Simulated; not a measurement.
# Sn3La, a composed functional: a self-consistent calculation at fixed positions

Program: an electronic-structure code (development build), plane waves with its own PAW datasets. The cell is a known structure type with other elements put in, at an estimated volume. It was generated, and needn't be a real material.

## Input

Lengths are in Å, energies in eV and positions fractional. Keys for the starting density, mixing and convergence are left out.

```yaml
crystal:
  lattice:
    - [4.564514, 0.0, 0.0]
    - [0.0, 4.564514, 0.0]
    - [0.0, 0.0, 4.564514]
  atoms:
    - { symbol: Sn, position: [0.0, 0.5, 0.5] }
    - { symbol: Sn, position: [0.5, 0.0, 0.5] }
    - { symbol: Sn, position: [0.5, 0.5, 0.0] }
    - { symbol: La, position: [0.0, 0.0, 0.0] }
kpoints:
  mp_grid: { grid: [2, 2, 2], shift: [0, 0, 0] }
magnetization:
  spin_polarized: false
scf:
  occupations: { method: cold, width: 0.2273 }
hamiltonian:
  pseudopotentials: { kind: paw }
  xc: { exchange: pbe, correlation: pbe, exx: { coeff: 0.263 } }
basis:
  ecutwfc: 420
```

## Result

The hybrid ran on the mesh above. Its free energy and density were then corrected to a 4×4×4 mesh, by adding the change that a PBE run showed between the two meshes.

- Free energy: -24338.7414 eV per cell, -6084.6854 eV per atom (its zero depends on the PAW datasets)
- Valence electrons: 53
- k-points at the start of the run: 4
- Spin: not polarised

Electrons near each atom are the smooth valence density's integral over a sphere (radii in Å: Sn 1.40, La 1.40). The spheres may overlap, only waves up to 11 Å⁻¹ are summed, and the values aren't ionic charges.

| Atom | Electrons |
|---|---|
| Sn 1 | 12.31 |
| Sn 2 | 12.31 |
| Sn 3 | 12.31 |
| La 4 | 8.34 |

Long-wave Fourier components of the smooth valence density, as its integral over the cell times exp(-iG·r), in electrons:

| h k l | d, Å | Re | Im |
|---|---|---|---|
| 0 0 1 | 4.564 | -3.94 | 0.00 |
| 0 1 0 | 4.564 | -3.94 | 0.00 |
| 1 0 0 | 4.564 | -3.94 | 0.00 |
| 0 1 1 | 3.228 | -4.25 | 0.00 |
| 0 1 -1 | 3.228 | -4.25 | 0.00 |
| 1 0 1 | 3.228 | -4.25 | 0.00 |
| 1 0 -1 | 3.228 | -4.25 | 0.00 |
| 1 1 0 | 3.228 | -4.25 | 0.00 |
| 1 -1 0 | 3.228 | -4.25 | 0.00 |
| 1 1 1 | 2.635 | 24.6 | 0.00 |
| 1 1 -1 | 2.635 | 24.6 | 0.00 |
| 1 -1 1 | 2.635 | 24.6 | 0.00 |
| 1 -1 -1 | 2.635 | 24.6 | 0.00 |
| 0 0 2 | 2.282 | 20.5 | 0.00 |

This state isn't known to be the ground state.
